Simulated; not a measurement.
# AsNiHf, BLYP: a self-consistent calculation at fixed positions

Program: an electronic-structure code (development build), plane waves with its own PAW datasets. The cell is a known structure type with other elements put in, at an estimated volume. It was generated, and needn't be a real material.

## Input

Lengths are in Å, energies in eV and positions fractional. Keys for the starting density, mixing and convergence are left out.

```yaml
crystal:
  lattice:
    - [1.919474, 3.324626, 0.0]
    - [-1.919474, 3.324626, 0.0]
    - [0.0, 0.0, 6.224775]
  atoms:
    - { symbol: As, position: [0.3333, 0.3334, 0.226] }
    - { symbol: Ni, position: [0.3333, 0.3334, 0.631] }
    - { symbol: Hf, position: [0.0, 0.0, 0.0] }
kpoints:
  mp_grid: { grid: [5, 5, 3], shift: [0.0, 0.0, 0.0] }
magnetization:
  spin_polarized: false
scf:
  occupations: { method: fermi_dirac }
  lower_state_search: "off"
hamiltonian:
  pseudopotentials: { kind: paw }
  xc: blyp
basis:
  ecutwfc: 420
```

## Result

- Free energy: -26459.4354 eV per cell, -8819.8118 eV per atom (its zero depends on the PAW datasets)
- Energy extrapolated to zero smearing: -26459.3699 eV per cell
- Valence electrons: 59
- k-points at the start of the run: 24
- Spin: not polarised

Electrons near each atom are the smooth valence density's integral over a sphere (radii in Å: As 1.40, Ni 1.38, Hf 1.40). The spheres may overlap, only waves up to 11 Å⁻¹ are summed, and the values aren't ionic charges.

| Atom | Electrons |
|---|---|
| As 1 | 14.29 |
| Ni 2 | 17.10 |
| Hf 3 | 23.86 |

Long-wave Fourier components of the smooth valence density, as its integral over the cell times exp(-iG·r), in electrons:

| h k l | d, Å | Re | Im |
|---|---|---|---|
| 0 0 1 | 6.225 | 13.8 | -1.11 |
| 0 1 0 | 3.325 | 5.91 | -21.7 |
| 1 1 0 | 3.325 | 5.92 | 21.7 |
| 1 0 0 | 3.325 | 5.92 | -21.7 |
| 0 0 2 | 3.112 | 6.71 | -17.1 |
| 0 1 1 | 2.933 | 20.9 | 6.48 |
| 0 1 -1 | 2.933 | 20.8 | 6.57 |
| 1 0 1 | 2.933 | 20.9 | 6.48 |
| 1 0 -1 | 2.933 | 20.8 | 6.58 |
| 1 1 1 | 2.933 | 20.8 | -6.58 |
| 1 1 -1 | 2.933 | 20.9 | -6.48 |
| 0 1 2 | 2.272 | 6.16 | 14.4 |
| 0 1 -2 | 2.272 | 30.4 | 0.41 |
| 1 0 2 | 2.272 | 6.15 | 14.4 |

This state isn't known to be the ground state.
